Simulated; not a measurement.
# Ta2O6Si2, BLYP: a self-consistent calculation at fixed positions

Program: an electronic-structure code (development build), plane waves with its own PAW datasets. The cell is a known structure type with other elements put in, at an estimated volume. It was generated, and needn't be a real material.

## Input

Lengths are in Å, energies in eV and positions fractional. Keys for the starting density, mixing and convergence are left out.

```yaml
crystal:
  lattice:
    - [5.389446, 0.0, 0.0]
    - [-2.694723, 4.667402, 0.0]
    - [0.0, -3.111598, 4.457298]
  atoms:
    - { symbol: Ta, position: [0.0, 0.0, 0.0] }
    - { symbol: Ta, position: [0.5, 0.0, 0.5] }
    - { symbol: O, position: [0.8108, 0.5117, 0.753] }
    - { symbol: O, position: [0.2413, 0.0521, 0.753] }
    - { symbol: O, position: [0.7009, 0.9422, 0.753] }
    - { symbol: O, position: [0.7413, 0.9422, 0.253] }
    - { symbol: O, position: [0.2009, 0.5117, 0.253] }
    - { symbol: O, position: [0.3108, 0.0521, 0.253] }
    - { symbol: Si, position: [0.2492, 0.4984, 0.7476] }
    - { symbol: Si, position: [0.7492, 0.4984, 0.2476] }
kpoints:
  mp_grid: { grid: [4, 5, 4], shift: [0.0, 0.5, 0.0] }
magnetization:
  spin_polarized: false
scf:
  occupations: { method: fermi_dirac }
  lower_state_search: "off"
hamiltonian:
  pseudopotentials: { kind: paw }
  xc: blyp
basis:
  ecutwfc: 420
```

## Result

- Free energy: -24607.7153 eV per cell, -2460.7715 eV per atom (its zero depends on the PAW datasets)
- Energy extrapolated to zero smearing: -24607.6391 eV per cell
- Valence electrons: 70
- k-points at the start of the run: 42
- Spin: not polarised

Electrons near each atom are the smooth valence density's integral over a sphere (radii in Å: Ta 1.40, O 0.95, Si 1.40). The spheres may overlap, only waves up to 11 Å⁻¹ are summed, and the values aren't ionic charges.

| Atom | Electrons |
|---|---|
| Ta 1 | 12.46 |
| Ta 2 | 12.46 |
| O 3 | 5.85 |
| O 4 | 5.85 |
| O 5 | 5.85 |
| O 6 | 5.85 |
| O 7 | 5.85 |
| O 8 | 5.85 |
| Si 9 | 2.73 |
| Si 10 | 2.73 |

Long-wave Fourier components of the smooth valence density, as its integral over the cell times exp(-iG·r), in electrons:

| h k l | d, Å | Re | Im |
|---|---|---|---|
| 1 0 -1 | 3.827 | 22.0 | -1.06 |
| 1 -1 1 | 3.827 | 21.9 | 1.06 |
| 0 1 0 | 3.827 | 21.9 | 1.06 |
| 0 1 -2 | 2.718 | 5.52 | -1.24 |
| 1 0 1 | 2.718 | 5.51 | 1.24 |
| 1 -1 -1 | 2.718 | 5.52 | -1.24 |
| 1 1 -1 | 2.695 | 3.62 | 0.00 |
| 1 -2 1 | 2.695 | 3.62 | 0.00 |
| 2 -1 0 | 2.695 | 3.62 | 0.00 |
| 2 -1 1 | 2.306 | 9.56 | -0.19 |
| 2 -1 -1 | 2.306 | -9.56 | -0.19 |
| 1 1 0 | 2.306 | -9.56 | 0.19 |
| 1 1 -2 | 2.306 | 9.56 | 0.19 |
| 1 -2 0 | 2.306 | 9.56 | 0.19 |

This state isn't known to be the ground state.
